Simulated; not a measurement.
# Au3K2CrF6Mg, r2SCAN: a self-consistent calculation at fixed positions

Program: an electronic-structure code (development build), plane waves with its own PAW datasets. The cell is a stack of two films. It was generated, and needn't be a real material.

## Input

Lengths are in Å, energies in eV and positions fractional. Keys for the starting density, mixing and convergence are left out.

```yaml
crystal:
  lattice:
    - [5.177373, -0.002842, 0.026664]
    - [-2.4933, -5.198906, 0.021595]
    - [0.051577, -0.066457, 9.428299]
  atoms:
    - { symbol: Au, position: [0.411842, 0.665506, 0.476666] }
    - { symbol: Au, position: [0.683544, 0.328668, 0.065187] }
    - { symbol: Au, position: [0.816095, 0.562333, 0.322697] }
    - { symbol: K, position: [0.436833, 0.75161, 0.102059] }
    - { symbol: K, position: [0.122541, 0.137741, 0.302378] }
    - { symbol: Cr, position: [0.935699, 0.319536, 0.661525] }
    - { symbol: F, position: [0.661312, 0.050145, 0.745418] }
    - { symbol: F, position: [0.779883, 0.529058, 0.611278] }
    - { symbol: F, position: [0.612762, 0.455239, 0.934768] }
    - { symbol: F, position: [0.994442, 0.93713, 0.976036] }
    - { symbol: F, position: [0.217252, 0.164533, 0.736084] }
    - { symbol: F, position: [0.08721, 0.580139, 0.799979] }
    - { symbol: Mg, position: [0.348572, 0.022969, 0.867964] }
kpoints:
  mp_grid: { grid: [4, 4, 2], shift: [0.5, 0.5, 0.0] }
magnetization:
  spin_polarized: false
scf:
  occupations: { method: fermi_dirac }
  lower_state_search: "off"
hamiltonian:
  pseudopotentials: { kind: paw }
  xc: r2scan
basis:
  ecutwfc: 500
```

## Result

- Free energy: -52739.9185 eV per cell, -4056.9168 eV per atom (its zero depends on the PAW datasets)
- Energy extrapolated to zero smearing: -52739.7709 eV per cell
- Valence electrons: 141
- k-points at the start of the run: 16
- Spin: not polarised

Electrons near each atom are the smooth valence density's integral over a sphere (radii in Å: Au 1.40, K 1.40, Cr 1.40, F 0.96, Mg 1.40). The spheres may overlap, only waves up to 11 Å⁻¹ are summed, and the values aren't ionic charges.

| Atom | Electrons |
|---|---|
| Au 1 | 17.73 |
| Au 2 | 19.29 |
| Au 3 | 17.80 |
| K 4 | 7.86 |
| K 5 | 7.86 |
| Cr 6 | 14.09 |
| F 7 | 6.80 |
| F 8 | 6.71 |
| F 9 | 7.25 |
| F 10 | 6.71 |
| F 11 | 6.77 |
| F 12 | 6.71 |
| Mg 13 | 9.87 |

Long-wave Fourier components of the smooth valence density, as its integral over the cell times exp(-iG·r), in electrons:

| h k l | d, Å | Re | Im |
|---|---|---|---|
| 0 0 1 | 9.427 | 3.18 | 7.87 |
| 0 1 0 | 5.200 | -25.3 | -6.80 |
| 0 0 2 | 4.714 | 0.12 | 3.78 |
| 1 0 0 | 4.669 | -2.47 | 16.8 |
| 1 -1 0 | 4.600 | -13.8 | -16.7 |
| 0 1 1 | 4.580 | 31.6 | -1.98 |
| 0 1 -1 | 4.527 | 2.37 | -27.8 |
| 1 0 1 | 4.210 | 2.75 | 11.7 |
| 1 0 -1 | 4.159 | -17.5 | -0.59 |
| 1 -1 1 | 4.139 | -11.4 | -37.2 |
| 1 -1 -1 | 4.129 | 5.13 | -12.2 |
| 0 1 2 | 3.516 | -24.5 | 20.4 |
| 0 1 -2 | 3.469 | 7.29 | 9.21 |
| 1 0 2 | 3.343 | -9.78 | 2.38 |

This state isn't known to be the ground state.
